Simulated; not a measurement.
# F2Ba2Pt2Pd, a composed functional: a self-consistent calculation at fixed positions

Program: an electronic-structure code (development build), plane waves with its own PAW datasets. The cell is a known structure type with other elements put in, at an estimated volume. It was generated, and needn't be a real material.

## Input

Lengths are in Å, energies in eV and positions fractional. Keys for the starting density, mixing and convergence are left out.

```yaml
crystal:
  lattice:
    - [0.0, 4.357114, 0.0]
    - [4.357114, 0.0, 0.0]
    - [2.178557, 2.178557, -7.391612]
  atoms:
    - { symbol: F, position: [0.75, 0.25, 0.5] }
    - { symbol: F, position: [0.25, 0.75, 0.5] }
    - { symbol: Ba, position: [0.3652, 0.3652, 0.2696] }
    - { symbol: Ba, position: [0.6348, 0.6348, 0.7304] }
    - { symbol: Pt, position: [0.5, 0.0, 0.0] }
    - { symbol: Pt, position: [0.0, 0.5, 0.0] }
    - { symbol: Pd, position: [0.0, 0.0, 0.0] }
kpoints:
  mp_grid: { grid: [3, 3, 1], shift: [0, 0, 0] }
magnetization:
  spin_polarized: false
scf:
  occupations: { method: fermi_dirac }
hamiltonian:
  pseudopotentials: { kind: paw }
  xc: { exchange: pbe, correlation: pbe, exx: { coeff: 0.131 } }
basis:
  ecutwfc: 420
```

## Result

The hybrid ran on the mesh above. Its free energy and density were then corrected to a 4×4×3 mesh, by adding the change that a PBE run showed between the two meshes.

- Free energy: -45539.0070 eV per cell, -6505.5724 eV per atom (its zero depends on the PAW datasets)
- Valence electrons: 88
- k-points at the start of the run: 4
- Spin: not polarised

Electrons near each atom are the smooth valence density's integral over a sphere (radii in Å: F 0.96, Ba 1.40, Pt 1.40, Pd 1.40). The spheres may overlap, only waves up to 11 Å⁻¹ are summed, and the values aren't ionic charges.

| Atom | Electrons |
|---|---|
| F 1 | 6.70 |
| F 2 | 6.70 |
| Ba 3 | 7.47 |
| Ba 4 | 7.47 |
| Pt 5 | 17.74 |
| Pt 6 | 17.74 |
| Pd 7 | 18.86 |

Long-wave Fourier components of the smooth valence density, as its integral over the cell times exp(-iG·r), in electrons:

| h k l | d, Å | Re | Im |
|---|---|---|---|
| 0 0 1 | 7.392 | 34.0 | 0.00 |
| 0 1 0 | 4.179 | 6.81 | 0.00 |
| 0 1 1 | 4.179 | 6.81 | 0.00 |
| 1 0 0 | 4.179 | 6.81 | 0.00 |
| 1 0 1 | 4.179 | 6.81 | 0.00 |
| 0 0 2 | 3.696 | 42.0 | 0.00 |
| 0 1 2 | 3.264 | 18.9 | 0.00 |
| 0 1 -1 | 3.264 | 18.9 | 0.00 |
| 1 0 2 | 3.264 | 18.9 | 0.00 |
| 1 0 -1 | 3.264 | 18.9 | 0.00 |
| 1 1 1 | 3.081 | -14.6 | 0.00 |
| 1 -1 0 | 3.081 | -14.6 | 0.00 |
| 1 1 0 | 2.844 | 0.43 | 0.00 |
| 1 1 2 | 2.844 | 0.43 | 0.00 |

This state isn't known to be the ground state.
